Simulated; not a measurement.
# Eu8Ge4, PBE: a self-consistent calculation at fixed positions

Program: an electronic-structure code (development build), plane waves with its own PAW datasets. The cell is strained, with displaced atoms. It was generated, and needn't be a real material.

## Input

Lengths are in Å, energies in eV and positions fractional. Keys for the starting density, mixing and convergence are left out.

```yaml
crystal:
  lattice:
    - [8.088952, 0.034429, 0.032166]
    - [0.022213, 5.218405, -0.076395]
    - [0.03849, -0.141686, 9.473705]
  atoms:
    - { symbol: Eu, position: [0.079934, 0.215907, 0.682286] }
    - { symbol: Eu, position: [0.484073, 0.808295, 0.171972] }
    - { symbol: Eu, position: [0.506072, 0.242267, 0.772289] }
    - { symbol: Eu, position: [0.981259, 0.790166, 0.318303] }
    - { symbol: Ge, position: [0.256484, 0.268463, 0.387191] }
    - { symbol: Ge, position: [0.231517, 0.770608, 0.938034] }
    - { symbol: Ge, position: [0.760897, 0.185365, 0.095968] }
    - { symbol: Ge, position: [0.758562, 0.767615, 0.593741] }
    - { symbol: Eu, position: [0.126449, 0.218662, 0.098081] }
    - { symbol: Eu, position: [0.370989, 0.727653, 0.568043] }
    - { symbol: Eu, position: [0.627586, 0.260379, 0.425541] }
    - { symbol: Eu, position: [0.819128, 0.77037, 0.950173] }
kpoints:
  mp_grid: { grid: [3, 4, 2], shift: [0.0, 0.0, 0.5] }
magnetization:
  spin_polarized: false
scf:
  occupations: { method: fermi_dirac }
  lower_state_search: "off"
hamiltonian:
  pseudopotentials: { kind: paw }
  xc: pbe
basis:
  ecutwfc: 420
```

## Result

- Free energy: -87262.5754 eV per cell, -7271.8813 eV per atom (its zero depends on the PAW datasets)
- Energy extrapolated to zero smearing: -87259.2147 eV per cell
- Valence electrons: 192
- k-points at the start of the run: 12
- Spin: not polarised

Electrons near each atom are the smooth valence density's integral over a sphere (radii in Å: Eu 1.40, Ge 1.40). The spheres may overlap, only waves up to 11 Å⁻¹ are summed, and the values aren't ionic charges.

| Atom | Electrons |
|---|---|
| Eu 1 | 14.67 |
| Eu 2 | 14.72 |
| Eu 3 | 14.73 |
| Eu 4 | 14.69 |
| Ge 5 | 12.85 |
| Ge 6 | 12.77 |
| Ge 7 | 12.96 |
| Ge 8 | 12.73 |
| Eu 9 | 14.78 |
| Eu 10 | 14.80 |
| Eu 11 | 14.76 |
| Eu 12 | 14.80 |

Long-wave Fourier components of the smooth valence density, as its integral over the cell times exp(-iG·r), in electrons:

| h k l | d, Å | Re | Im |
|---|---|---|---|
| 0 0 1 | 9.470 | -1.88 | -6.93 |
| 1 0 0 | 8.088 | -3.39 | -3.63 |
| 1 0 1 | 6.176 | 15.9 | -2.22 |
| 1 0 -1 | 6.126 | 12.3 | 9.66 |
| 0 1 0 | 5.216 | 19.9 | -0.06 |
| 0 0 2 | 4.735 | 13.6 | -13.3 |
| 0 1 -1 | 4.628 | 12.2 | 12.4 |
| 0 1 1 | 4.513 | 9.92 | 0.95 |
| 1 1 0 | 4.401 | -3.58 | 5.48 |
| 1 -1 0 | 4.367 | 13.9 | 4.14 |
| 1 0 2 | 4.101 | 6.86 | 8.71 |
| 1 0 -2 | 4.072 | -4.26 | 5.72 |
| 2 0 0 | 4.044 | -11.9 | -7.57 |
| 1 1 -1 | 4.023 | 3.96 | -4.58 |

This state isn't known to be the ground state.
